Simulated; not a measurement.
# SrHGeGa, r2SCAN: a self-consistent calculation at fixed positions

Program: an electronic-structure code (development build), plane waves with its own PAW datasets. The cell is strained, with displaced atoms. It was generated, and needn't be a real material.

## Input

Lengths are in Å, energies in eV and positions fractional. Keys for the starting density, mixing and convergence are left out.

```yaml
crystal:
  lattice:
    - [4.309023, 0.029835, -0.028956]
    - [-2.128674, 3.686206, 0.02492]
    - [-0.034079, 0.014191, 5.036277]
  atoms:
    - { symbol: Sr, position: [0.024704, 0.027918, 0.998066] }
    - { symbol: H, position: [0.657106, 0.35817, 0.920747] }
    - { symbol: Ge, position: [0.371779, 0.726657, 0.42421] }
    - { symbol: Ga, position: [0.580893, 0.264714, 0.551464] }
kpoints:
  mp_grid: { grid: [5, 5, 4], shift: [0.0, 0.5, 0.5] }
magnetization:
  spin_polarized: false
scf:
  occupations: { method: fermi_dirac, width: 0.0312 }
  lower_state_search: "off"
hamiltonian:
  pseudopotentials: { kind: paw }
  xc: r2scan
basis:
  ecutwfc: 500
```

## Result

- Free energy: -11665.3799 eV per cell, -2916.3450 eV per atom (its zero depends on the PAW datasets)
- Energy extrapolated to zero smearing: -11665.3799 eV per cell
- Valence electrons: 38
- k-points at the start of the run: 50
- Spin: not polarised

Electrons near each atom are the smooth valence density's integral over a sphere (radii in Å: Sr 1.40, H 0.66, Ge 1.40, Ga 1.40). The spheres may overlap, only waves up to 11 Å⁻¹ are summed, and the values aren't ionic charges.

| Atom | Electrons |
|---|---|
| Sr 1 | 8.03 |
| H 2 | 0.66 |
| Ge 3 | 13.23 |
| Ga 4 | 12.31 |

Long-wave Fourier components of the smooth valence density, as the integral over the cell of the density times exp(-iG·r), in electrons:

| h k l | d, Å | Re | Im |
|---|---|---|---|
| 0 0 1 | 5.036 | -13.4 | -1.51 |
| 1 0 0 | 3.746 | -11.1 | -3.16 |
| 1 -1 0 | 3.701 | -5.32 | -1.27 |
| 0 1 0 | 3.701 | 2.58 | -0.85 |
| 1 0 -1 | 3.019 | 22.6 | 1.44 |
| 1 -1 -1 | 3.003 | 6.66 | -1.03 |
| 1 0 1 | 2.993 | 12.7 | 2.29 |
| 0 1 1 | 2.990 | 13.7 | -1.05 |
| 0 1 -1 | 2.974 | -1.45 | -1.50 |
| 1 -1 1 | 2.962 | 19.5 | 2.05 |
| 0 0 2 | 2.518 | 15.5 | 2.72 |
| 2 -1 0 | 2.154 | 16.7 | 3.39 |
| 1 1 0 | 2.154 | 13.5 | 0.64 |
| 1 -2 0 | 2.128 | 16.5 | 2.15 |

This state isn't known to be the ground state.
